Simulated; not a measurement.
# CrF4Ba2, r2SCAN: a self-consistent calculation at fixed positions

Program: an electronic-structure code (development build), plane waves with its own PAW datasets. The cell is a known structure type with other elements put in, at an estimated volume. It was generated, and needn't be a real material.

## Input

Lengths are in Å, energies in eV and positions fractional. Keys for the starting density, mixing and convergence are left out.

```yaml
crystal:
  lattice:
    - [0.0, 4.05155483, 0.0]
    - [4.05155483, 0.0, 0.0]
    - [2.02577792, 2.02577792, -6.61234872]
  atoms:
    - { symbol: Cr, position: [0.0, 0.0, 0.0] }
    - { symbol: F, position: [0.151, 0.151, 0.698] }
    - { symbol: F, position: [0.849, 0.849, 0.302] }
    - { symbol: Ba, position: [0.352, 0.352, 0.296] }
    - { symbol: Ba, position: [0.648, 0.648, 0.704] }
    - { symbol: F, position: [0.0, 0.5, 0.0] }
    - { symbol: F, position: [0.5, 0.0, 0.0] }
kpoints:
  mp_grid: { grid: [5, 5, 3], shift: [0.5, 0.5, 0.0] }
magnetization:
  spin_polarized: true
scf:
  occupations: { method: fermi_dirac }
hamiltonian:
  pseudopotentials: { kind: paw }
  xc: r2scan
basis:
  ecutwfc: 500
```

## Result

- Free energy: -18557.6222 eV per cell, -2651.0889 eV per atom (its zero depends on the PAW datasets)
- Energy extrapolated to zero smearing: -18557.5641 eV per cell
- Valence electrons: 62
- k-points at the start of the run: 24
- Spin: collinear
- Total spin moment of the cell: about -2.9 μB

Electrons near each atom are the smooth valence density's integral over a sphere (radii in Å: Cr 1.40, F 0.96, Ba 1.40). The spheres may overlap, only waves up to 11 Å⁻¹ are summed, and the values aren't ionic charges. The spin moments are the program's own, from other spheres that don't overlap.

| Atom | Electrons | Spin moment, μB |
|---|---|---|
| Cr 1 | 13.88 | -3.27 |
| F 2 | 6.77 | 0.00 |
| F 3 | 6.77 | 0.00 |
| Ba 4 | 7.45 | 0.12 |
| Ba 5 | 7.45 | 0.12 |
| F 6 | 6.81 | -0.04 |
| F 7 | 6.81 | -0.04 |

Long-wave Fourier components of the smooth valence density, as its integral over the cell times exp(-iG·r), in electrons:

| h k l | d, Å | Re | Im |
|---|---|---|---|
| 0 0 1 | 6.612 | 17.2 | 0.00 |
| 0 1 0 | 3.874 | 11.9 | 0.00 |
| 1 0 0 | 3.874 | 11.9 | 0.00 |
| 0 1 1 | 3.874 | 11.9 | 0.00 |
| 1 0 1 | 3.874 | 11.9 | 0.00 |
| 0 0 2 | 3.306 | 5.74 | 0.00 |
| 0 1 2 | 2.983 | 5.33 | 0.00 |
| 0 1 -1 | 2.983 | 5.33 | 0.00 |
| 1 0 2 | 2.983 | 5.33 | 0.00 |
| 1 0 -1 | 2.983 | 5.33 | 0.00 |
| 1 1 1 | 2.865 | 15.3 | 0.00 |
| 1 -1 0 | 2.865 | 15.3 | 0.00 |
| 1 1 0 | 2.629 | -6.07 | 0.00 |
| 1 -1 1 | 2.629 | -6.07 | 0.00 |

A later search on this cell and these settings reached a state 3.2 meV per atom lower, so the state above isn't the ground state.
